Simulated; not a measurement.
# ReBr6K2, r2SCAN: a self-consistent calculation at fixed positions

Program: an electronic-structure code (development build), plane waves with its own PAW datasets. The cell is a slab in vacuum. It was generated, and needn't be a real material.

## Input

Lengths are in Å, energies in eV and positions fractional. Keys for the starting density, mixing and convergence are left out.

```yaml
crystal:
  lattice:
    - [7.377002, 0.0, 0.0]
    - [3.754665, 6.434985, 0.0]
    - [0.0, 0.0, 20.17626587]
  atoms:
    - { symbol: Re, position: [0.82262, 0.841659, 0.50359384] }
    - { symbol: Br, position: [0.148604, 0.681817, 0.42128707] }
    - { symbol: Br, position: [0.971693, 0.008624, 0.56953938] }
    - { symbol: Br, position: [0.504484, 0.017157, 0.57349096] }
    - { symbol: Br, position: [0.670482, 0.674465, 0.43027149] }
    - { symbol: Br, position: [0.977282, 0.526501, 0.56887394] }
    - { symbol: Br, position: [0.656309, 0.156143, 0.43195977] }
    - { symbol: K, position: [0.480288, 0.515866, 0.57871293] }
    - { symbol: K, position: [0.164429, 0.167449, 0.42713484] }
kpoints:
  mp_grid: { grid: [3, 3, 1], shift: [0.0, 0.5, 0.0] }
magnetization:
  spin_polarized: false
scf:
  occupations: { method: fermi_dirac, width: 0.0419 }
  lower_state_search: "off"
hamiltonian:
  pseudopotentials: { kind: paw }
  xc: r2scan
efield:
  axis: 3
  dipole_correction: true
  amplitude: 0.121
basis:
  ecutwfc: 500
```

## Result

- Free energy: -30731.4735 eV per cell, -3414.6082 eV per atom (its zero depends on the PAW datasets)
- Energy extrapolated to zero smearing: -30731.4262 eV per cell
- Valence electrons: 75
- k-points at the start of the run: 5
- Spin: not polarised

Electrons near each atom are the smooth valence density's integral over a sphere (radii in Å: Re 1.40, Br 1.40, K 1.40). The spheres may overlap, only waves up to 11 Å⁻¹ are summed, and the values aren't ionic charges.

| Atom | Electrons |
|---|---|
| Re 1 | 13.55 |
| Br 2 | 6.08 |
| Br 3 | 6.17 |
| Br 4 | 6.15 |
| Br 5 | 6.12 |
| Br 6 | 6.18 |
| Br 7 | 6.15 |
| K 8 | 7.77 |
| K 9 | 7.77 |

Long-wave Fourier components of the smooth valence density, as the integral over the cell of the density times exp(-iG·r), in electrons:

| h k l | d, Å | Re | Im |
|---|---|---|---|
| 0 0 1 | 20.176 | -67.6 | 0.37 |
| 0 0 2 | 10.088 | 48.1 | -0.67 |
| 0 0 3 | 6.725 | -23.1 | 0.86 |
| 0 1 0 | 6.435 | 7.31 | 10.8 |
| 1 1 0 | 6.428 | -6.85 | 12.1 |
| 1 0 0 | 6.372 | 5.18 | 11.5 |
| 0 1 1 | 6.131 | -7.96 | -11.8 |
| 0 1 -1 | 6.131 | -6.59 | -9.07 |
| 1 1 1 | 6.125 | 5.59 | -10.2 |
| 1 1 -1 | 6.125 | 8.08 | -13.1 |
| 1 0 1 | 6.076 | -6.73 | -13.3 |
| 1 0 -1 | 6.076 | -3.71 | -9.55 |
| 0 1 2 | 5.425 | 8.63 | 12.0 |
| 0 1 -2 | 5.425 | 5.71 | 7.11 |

This state isn't known to be the ground state.
